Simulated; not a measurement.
# Mg3Ge2, PBE: a self-consistent calculation at fixed positions

Program: an electronic-structure code (development build), plane waves with its own PAW datasets. The cell is a known structure type with other elements put in, at an estimated volume. It was generated, and needn't be a real material.

## Input

Lengths are in Å, energies in eV and positions fractional. Keys for the starting density, mixing and convergence are left out.

```yaml
crystal:
  lattice:
    - [2.100934, 3.63892, 0.0]
    - [-2.100934, 3.63892, 0.0]
    - [0.0, 0.0, 6.642314]
  atoms:
    - { symbol: Mg, position: [0.0, 0.0, 0.0] }
    - { symbol: Ge, position: [0.3333, 0.3334, 0.235] }
    - { symbol: Ge, position: [0.6667, 0.6666, 0.765] }
    - { symbol: Mg, position: [0.3333, 0.3334, 0.63] }
    - { symbol: Mg, position: [0.6667, 0.6666, 0.37] }
kpoints:
  mp_grid: { grid: [5, 5, 3], shift: [0.0, 0.0, 0.0] }
magnetization:
  spin_polarized: false
scf:
  occupations: { method: gaussian, width: 0.2846 }
  lower_state_search: "off"
hamiltonian:
  pseudopotentials: { kind: paw }
  xc: pbe
basis:
  ecutwfc: 420
```

## Result

- Free energy: -14361.3078 eV per cell, -2872.2616 eV per atom (its zero depends on the PAW datasets)
- Energy extrapolated to zero smearing: -14361.2472 eV per cell
- Valence electrons: 58
- k-points at the start of the run: 24
- Spin: not polarised

Electrons near each atom are the smooth valence density's integral over a sphere (radii in Å: Mg 1.40, Ge 1.40). The spheres may overlap, only waves up to 11 Å⁻¹ are summed, and the values aren't ionic charges.

| Atom | Electrons |
|---|---|
| Mg 1 | 8.81 |
| Ge 2 | 13.08 |
| Ge 3 | 13.08 |
| Mg 4 | 9.23 |
| Mg 5 | 9.23 |

Long-wave Fourier components of the smooth valence density, as its integral over the cell times exp(-iG·r), in electrons:

| h k l | d, Å | Re | Im |
|---|---|---|---|
| 0 0 1 | 6.642 | -0.97 | 0.00 |
| 0 1 0 | 3.639 | -10.8 | 0.00 |
| 1 1 0 | 3.639 | -10.8 | 0.00 |
| 1 0 0 | 3.639 | -10.8 | 0.00 |
| 0 0 2 | 3.321 | -13.7 | 0.00 |
| 0 1 1 | 3.191 | 3.16 | 0.00 |
| 0 1 -1 | 3.191 | 19.4 | 0.00 |
| 1 1 1 | 3.191 | 19.4 | 0.00 |
| 1 1 -1 | 3.191 | 3.15 | 0.00 |
| 1 0 1 | 3.191 | 3.15 | 0.00 |
| 1 0 -1 | 3.191 | 19.4 | 0.00 |
| 0 1 2 | 2.453 | 1.31 | 0.00 |
| 0 1 -2 | 2.453 | 28.9 | 0.00 |
| 1 0 2 | 2.453 | 1.30 | 0.00 |

This state isn't known to be the ground state.
